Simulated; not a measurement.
# EuSb2F2, CAM-B3LYP: a self-consistent calculation at fixed positions

Program: an electronic-structure code (development build), plane waves with its own PAW datasets. The cell is a known structure type with other elements put in, then strained and with its atoms displaced. It was generated, and needn't be a real material.

## Input

Lengths are in Å, energies in eV and positions fractional. Keys for the starting density, mixing and convergence are left out.

```yaml
crystal:
  lattice:
    - [-0.000695, 4.363441, 0.043288]
    - [4.431976, -0.000695, -0.023257]
    - [2.244492, 2.127673, -5.556367]
  atoms:
    - { symbol: Eu, position: [0.993742, 0.012487, 0.026386], spin: 7.0 }
    - { symbol: Sb, position: [0.336495, 0.325064, 0.306254] }
    - { symbol: Sb, position: [0.587939, 0.591523, 0.758145] }
    - { symbol: F, position: [0.691737, 0.308862, 0.467817] }
    - { symbol: F, position: [0.268796, 0.763604, 0.478293] }
kpoints:
  mp_grid: { grid: [5, 5, 3], shift: [0, 0, 0] }
magnetization:
  spin_polarized: true
scf:
  occupations: { method: fermi_dirac }
hamiltonian:
  pseudopotentials: { kind: paw }
  xc: cam_b3lyp
basis:
  ecutwfc: 420
```

## Result

- Free energy: -23422.6188 eV per cell, -4684.5238 eV per atom (its zero depends on the PAW datasets)
- Energy extrapolated to zero smearing: -23422.6188 eV per cell
- Valence electrons: 61
- k-points at the start of the run: 38
- Spin: collinear
- Total spin moment of the cell: about 7.0 μB

Electrons near each atom are the smooth valence density's integral over a sphere (radii in Å: Eu 1.40, Sb 1.40, F 0.96). The spheres may overlap, only waves up to 11 Å⁻¹ are summed, and the values aren't ionic charges. The spin moments are the program's own, from other spheres that don't overlap.

| Atom | Electrons | Spin moment, μB |
|---|---|---|
| Eu 1 | 14.81 | 6.93 |
| Sb 2 | 12.98 | 0.01 |
| Sb 3 | 13.04 | -0.05 |
| F 4 | 6.74 | 0.00 |
| F 5 | 6.71 | 0.01 |

Long-wave Fourier components of the smooth valence density, as its integral over the cell times exp(-iG·r), in electrons:

| h k l | d, Å | Re | Im |
|---|---|---|---|
| 0 0 1 | 5.565 | -2.63 | -3.47 |
| 0 1 1 | 4.132 | -0.88 | -3.94 |
| 0 1 0 | 4.103 | -3.95 | -4.32 |
| 1 0 0 | 4.089 | -5.80 | -3.47 |
| 1 0 1 | 4.035 | 1.93 | -1.10 |
| 1 -1 0 | 3.109 | 18.4 | -2.78 |
| 1 1 1 | 3.109 | 16.0 | 2.57 |
| 0 1 2 | 2.860 | 22.3 | -6.09 |
| 1 0 -1 | 2.854 | 23.5 | 7.69 |
| 0 1 -1 | 2.830 | 23.5 | 6.40 |
| 1 0 2 | 2.800 | 20.7 | -6.64 |
| 0 0 2 | 2.783 | 4.39 | 6.67 |
| 1 -1 -1 | 2.739 | 16.6 | 3.97 |
| 1 1 0 | 2.722 | 18.4 | -1.76 |

This state isn't known to be the ground state.
